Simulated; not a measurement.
# BaTiCl3, a composed functional: a self-consistent calculation at fixed positions

Program: an electronic-structure code (development build), plane waves with its own PAW datasets. The cell is a known structure type with other elements put in, at an estimated volume. It was generated, and needn't be a real material.

## Input

Lengths are in Å, energies in eV and positions fractional. Keys for the starting density, mixing and convergence are left out.

```yaml
crystal:
  lattice:
    - [4.81886743, 0.0, 0.0]
    - [0.01379186, 4.81884342, 0.0]
    - [0.01379186, 0.01375584, 4.81883141]
  atoms:
    - { symbol: Ba, position: [0.0, 0.0, 0.0] }
    - { symbol: Ti, position: [0.4893, 0.4893, 0.4893], spin: 1.0 }
    - { symbol: Cl, position: [0.5113, 0.5113, 0.02] }
    - { symbol: Cl, position: [0.02, 0.5113, 0.5113] }
    - { symbol: Cl, position: [0.5113, 0.02, 0.5113] }
kpoints:
  mp_grid: { grid: [4, 4, 4], shift: [0, 0, 0] }
magnetization:
  spin_polarized: true
scf:
  occupations: { method: fermi_dirac, width: 0.0261 }
hamiltonian:
  pseudopotentials: { kind: paw }
  xc:
    exchange: pbe
    correlation: pbe
    exx: { coeff: 0.276, omega: 0.218 }
basis:
  ecutwfc: 420
```

## Result

- Free energy: -11702.6531 eV per cell, -2340.5306 eV per atom (its zero depends on the PAW datasets)
- Energy extrapolated to zero smearing: -11702.6523 eV per cell
- Valence electrons: 43
- k-points at the start of the run: 13
- Spin: collinear
- Total spin moment of the cell: about 2.9 μB

Electrons near each atom are the smooth valence density's integral over a sphere (radii in Å: Ba 1.40, Ti 1.40, Cl 1.28). The spheres may overlap, only waves up to 11 Å⁻¹ are summed, and the values aren't ionic charges. The spin moments are the program's own, from other spheres that don't overlap.

| Atom | Electrons | Spin moment, μB |
|---|---|---|
| Ba 1 | 7.30 | 0.07 |
| Ti 2 | 11.45 | 1.66 |
| Cl 3 | 6.40 | 0.03 |
| Cl 4 | 6.40 | 0.03 |
| Cl 5 | 6.40 | 0.03 |

Long-wave Fourier components of the smooth valence density, as its integral over the cell times exp(-iG·r), in electrons:

| h k l | d, Å | Re | Im |
|---|---|---|---|
| 1 0 0 | 4.819 | -9.01 | -0.57 |
| 0 0 1 | 4.819 | -9.01 | -0.57 |
| 0 1 0 | 4.819 | -9.01 | -0.57 |
| 1 0 1 | 3.412 | 8.23 | 2.18 |
| 1 1 0 | 3.412 | 8.23 | 2.18 |
| 0 1 1 | 3.412 | 8.23 | 2.18 |
| 1 0 -1 | 3.403 | 8.19 | 0.00 |
| 0 1 -1 | 3.403 | 8.19 | 0.00 |
| 1 -1 0 | 3.403 | 8.19 | 0.00 |
| 1 1 1 | 2.790 | 5.21 | -4.01 |
| 1 1 -1 | 2.780 | 5.30 | -1.35 |
| 1 -1 1 | 2.780 | 5.30 | -1.35 |
| 1 -1 -1 | 2.780 | 5.30 | 1.35 |
| 2 0 0 | 2.409 | 15.1 | -0.42 |

This state isn't known to be the ground state.
